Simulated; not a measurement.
# N2PrSr, PBE: a self-consistent calculation at fixed positions

Program: an electronic-structure code (development build), plane waves with its own PAW datasets. The cell is a known structure type with other elements put in, then strained and with its atoms displaced. It was generated, and needn't be a real material.

## Input

Lengths are in Å, energies in eV and positions fractional. Keys for the starting density, mixing and convergence are left out.

```yaml
crystal:
  lattice:
    - [1.94426, 3.195747, -0.130537]
    - [-1.787054, 3.104984, -0.217958]
    - [-1.694969, 0.672193, 5.86124]
  atoms:
    - { symbol: "N", position: [0.322937, 0.35406, 0.709065] }
    - { symbol: "N", position: [0.78011, 0.47515, 0.271724] }
    - { symbol: Pr, position: [0.445864, 0.923382, 0.486317] }
    - { symbol: Sr, position: [0.031428, 0.989862, 0.001476] }
kpoints:
  mp_grid: { grid: [6, 6, 3], shift: [0.5, 0.5, 0.5] }
magnetization:
  spin_polarized: false
scf:
  occupations: { method: fermi_dirac }
  lower_state_search: "off"
hamiltonian:
  pseudopotentials: { kind: paw }
  xc: pbe
basis:
  ecutwfc: 420
```

## Result

- Free energy: -11250.3905 eV per cell, -2812.5976 eV per atom (its zero depends on the PAW datasets)
- Energy extrapolated to zero smearing: -11250.2518 eV per cell
- Valence electrons: 33
- k-points at the start of the run: 54
- Spin: not polarised

Electrons near each atom are the smooth valence density's integral over a sphere (radii in Å: N 1.02, Pr 1.40, Sr 1.40). The spheres may overlap, only waves up to 11 Å⁻¹ are summed, and the values aren't ionic charges.

| Atom | Electrons |
|---|---|
| N 1 | 4.76 |
| N 2 | 4.78 |
| Pr 3 | 10.71 |
| Sr 4 | 8.17 |

Long-wave Fourier components of the smooth valence density, as its integral over the cell times exp(-iG·r), in electrons:

| h k l | d, Å | Re | Im |
|---|---|---|---|
| 0 0 1 | 5.930 | -4.11 | -1.05 |
| 1 0 0 | 3.217 | -1.81 | -2.74 |
| 1 1 0 | 3.146 | -0.92 | -5.46 |
| 1 0 -1 | 3.090 | 4.06 | 3.15 |
| 0 1 0 | 3.048 | 4.16 | -0.45 |
| 0 1 1 | 3.030 | 3.22 | -0.55 |
| 0 0 2 | 2.965 | 3.62 | 0.09 |
| 1 1 1 | 2.856 | 1.71 | 1.86 |
| 1 1 -1 | 2.708 | 14.0 | 3.68 |
| 1 0 1 | 2.623 | 13.9 | -0.55 |
| 0 1 -1 | 2.475 | -1.09 | -1.78 |
| 0 1 2 | 2.447 | 9.80 | 5.04 |
| 1 0 -2 | 2.427 | 2.08 | -2.51 |
| 1 1 2 | 2.230 | 3.97 | -2.18 |

This state isn't known to be the ground state.
